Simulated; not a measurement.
# Pt8Na4, r2SCAN: a self-consistent calculation at fixed positions

Program: an electronic-structure code (development build), plane waves with its own PAW datasets. The cell is a known structure type with other elements put in, at an estimated volume, with no exact symmetry. It was generated, and needn't be a real material.

## Input

Lengths are in Å, energies in eV and positions fractional. Keys for the starting density, mixing and convergence are left out.

```yaml
crystal:
  lattice:
    - [-3.89912743, 7.65202834, 3.90144057]
    - [3.8651883, -0.00788596, 3.88327436]
    - [3.84872549, 3.79652477, 0.00857685]
  atoms:
    - { symbol: Pt, position: [0.252554, 0.741688, 0.492416] }
    - { symbol: Pt, position: [0.738688, 0.257325, 0.5017] }
    - { symbol: Pt, position: [0.998104, 0.501143, 0.500903] }
    - { symbol: Pt, position: [0.495745, 0.984202, 0.494536] }
    - { symbol: Pt, position: [0.24847, 0.750058, 0.001095] }
    - { symbol: Pt, position: [0.752192, 0.248273, 0.003693] }
    - { symbol: Pt, position: [0.247984, 0.239828, 0.491724] }
    - { symbol: Pt, position: [0.750363, 0.742878, 0.498973] }
    - { symbol: Na, position: [0.06368, 0.199285, 0.124416] }
    - { symbol: Na, position: [0.561548, 0.687553, 0.129957] }
    - { symbol: Na, position: [0.429658, 0.324454, 0.872954] }
    - { symbol: Na, position: [0.935096, 0.820295, 0.87288] }
kpoints:
  mp_grid: { grid: [2, 4, 4], shift: [0.5, 0.5, 0.0] }
magnetization:
  spin_polarized: false
scf:
  occupations: { method: methfessel_paxton, width: 0.0931 }
  lower_state_search: "off"
hamiltonian:
  pseudopotentials: { kind: paw }
  xc: r2scan
basis:
  ecutwfc: 500
```

## Result

- Free energy: -106253.4387 eV per cell, -8854.4532 eV per atom (its zero depends on the PAW datasets)
- Energy extrapolated to zero smearing: -106253.4382 eV per cell
- Valence electrons: 180
- k-points at the start of the run: 16
- Spin: not polarised

Electrons near each atom are the smooth valence density's integral over a sphere (radii in Å: Pt 1.40, Na 1.40). The spheres may overlap, only waves up to 11 Å⁻¹ are summed, and the values aren't ionic charges.

| Atom | Electrons |
|---|---|
| Pt 1 | 17.00 |
| Pt 2 | 16.96 |
| Pt 3 | 16.95 |
| Pt 4 | 16.96 |
| Pt 5 | 16.98 |
| Pt 6 | 16.97 |
| Pt 7 | 16.96 |
| Pt 8 | 16.97 |
| Na 9 | 8.30 |
| Na 10 | 8.31 |
| Na 11 | 8.31 |
| Na 12 | 8.30 |

Long-wave Fourier components of the smooth valence density, as its integral over the cell times exp(-iG·r), in electrons:

| h k l | d, Å | Re | Im |
|---|---|---|---|
| 1 0 0 | 8.940 | -0.74 | -0.66 |
| 0 1 0 | 4.671 | -1.78 | 1.44 |
| 0 1 1 | 4.649 | 0.93 | -2.07 |
| 1 0 1 | 4.596 | 0.49 | 0.74 |
| 2 0 0 | 4.470 | -35.8 | 0.01 |
| 1 -1 0 | 4.456 | -34.5 | 0.34 |
| 1 1 1 | 4.444 | 34.4 | 3.79 |
| 0 0 1 | 4.430 | -35.2 | -2.18 |
| 1 1 0 | 3.884 | 0.05 | -2.38 |
| 1 -1 -1 | 3.865 | 0.27 | 0.97 |
| 2 0 1 | 3.813 | -1.42 | 2.02 |
| 1 0 -1 | 3.545 | 2.32 | -0.85 |
| 2 -1 0 | 3.537 | 2.46 | -1.13 |
| 2 1 1 | 3.535 | 2.21 | -1.36 |

This state isn't known to be the ground state.
